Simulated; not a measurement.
# F2Se2Pr2, PBE: a self-consistent calculation at fixed positions

Program: an electronic-structure code (development build), plane waves with its own PAW datasets. The cell is a known structure type with other elements put in, then strained and with its atoms displaced. It was generated, and needn't be a real material.

## Input

Lengths are in Å, energies in eV and positions fractional. Keys for the starting density, mixing and convergence are left out.

```yaml
crystal:
  lattice:
    - [3.884662, 0.086412, 0.075042]
    - [0.086412, 4.081839, -0.157407]
    - [0.133242, -0.279485, 7.22685]
  atoms:
    - { symbol: F, position: [0.746495, 0.276014, 0.986076] }
    - { symbol: F, position: [0.314355, 0.773208, 0.002544] }
    - { symbol: Se, position: [0.29321, 0.253522, 0.634725] }
    - { symbol: Se, position: [0.775261, 0.78532, 0.363939] }
    - { symbol: Pr, position: [0.220798, 0.212464, 0.24475], spin: 2, spin_axis: [1.0, 0.0, 0.0] }
    - { symbol: Pr, position: [0.765146, 0.747622, 0.753775], spin: 2, spin_axis: [-0.5, 0.86602, 0.0] }
kpoints:
  mp_grid: { grid: [5, 5, 3], shift: [0.0, 0.5, 0.0] }
magnetization:
  noncollinear: true
  spin_orbit: false
scf:
  occupations: { method: fermi_dirac, width: 0.095 }
hamiltonian:
  pseudopotentials: { kind: paw }
  xc: pbe
basis:
  ecutwfc: 420
```

## Result

- Free energy: -26434.4624 eV per cell, -4405.7437 eV per atom (its zero depends on the PAW datasets)
- Energy extrapolated to zero smearing: -26434.3003 eV per cell
- Valence electrons: 72
- k-points at the start of the run: 38
- Spin: spinor wavefunctions
- Total spin moment of the cell: about (2.0, 3.5, 0.0) μB

Electrons near each atom are the smooth valence density's integral over a sphere (radii in Å: F 0.96, Se 1.40, Pr 1.40). The spheres may overlap, only waves up to 11 Å⁻¹ are summed, and the values aren't ionic charges. The spin moments are the program's own, under a smooth weight round each atom that overlaps its neighbours', so an atom can show some of a neighbour's spin and they needn't add up to the total.

| Atom | Electrons | Spin moment (x, y, z), μB |
|---|---|---|
| F 1 | 6.68 | 0.00, 0.01, 0.00 |
| F 2 | 6.70 | 0.01, 0.01, 0.00 |
| Se 3 | 15.25 | -0.02, -0.04, 0.00 |
| Se 4 | 15.28 | -0.02, -0.03, 0.00 |
| Pr 5 | 10.43 | 0.94, 1.61, 0.00 |
| Pr 6 | 10.39 | 0.94, 1.61, 0.00 |

Long-wave Fourier components of the smooth valence density, as the integral over the cell of the density times exp(-iG·r), in electrons:

| h k l | d, Å | Re | Im |
|---|---|---|---|
| 0 0 1 | 7.206 | -5.57 | 0.41 |
| 0 1 0 | 4.069 | 4.15 | -0.10 |
| 1 0 0 | 3.880 | -1.80 | 0.89 |
| 0 1 -1 | 3.669 | -6.47 | 4.40 |
| 0 0 2 | 3.603 | -5.39 | 0.70 |
| 1 0 1 | 3.475 | 2.06 | -4.13 |
| 0 1 1 | 3.430 | 3.56 | -3.72 |
| 1 0 -1 | 3.360 | -5.31 | 4.62 |
| 1 1 0 | 2.874 | -20.3 | 1.74 |
| 0 1 -2 | 2.809 | 18.4 | -2.50 |
| 1 -1 0 | 2.746 | 19.9 | -2.32 |
| 1 0 2 | 2.695 | -24.5 | 4.40 |
| 1 1 -1 | 2.693 | 23.5 | -7.74 |
| 1 1 1 | 2.647 | 20.0 | -8.03 |

This state isn't known to be the ground state. An open f shell has many self-consistent states, and a run often ends in a higher one.
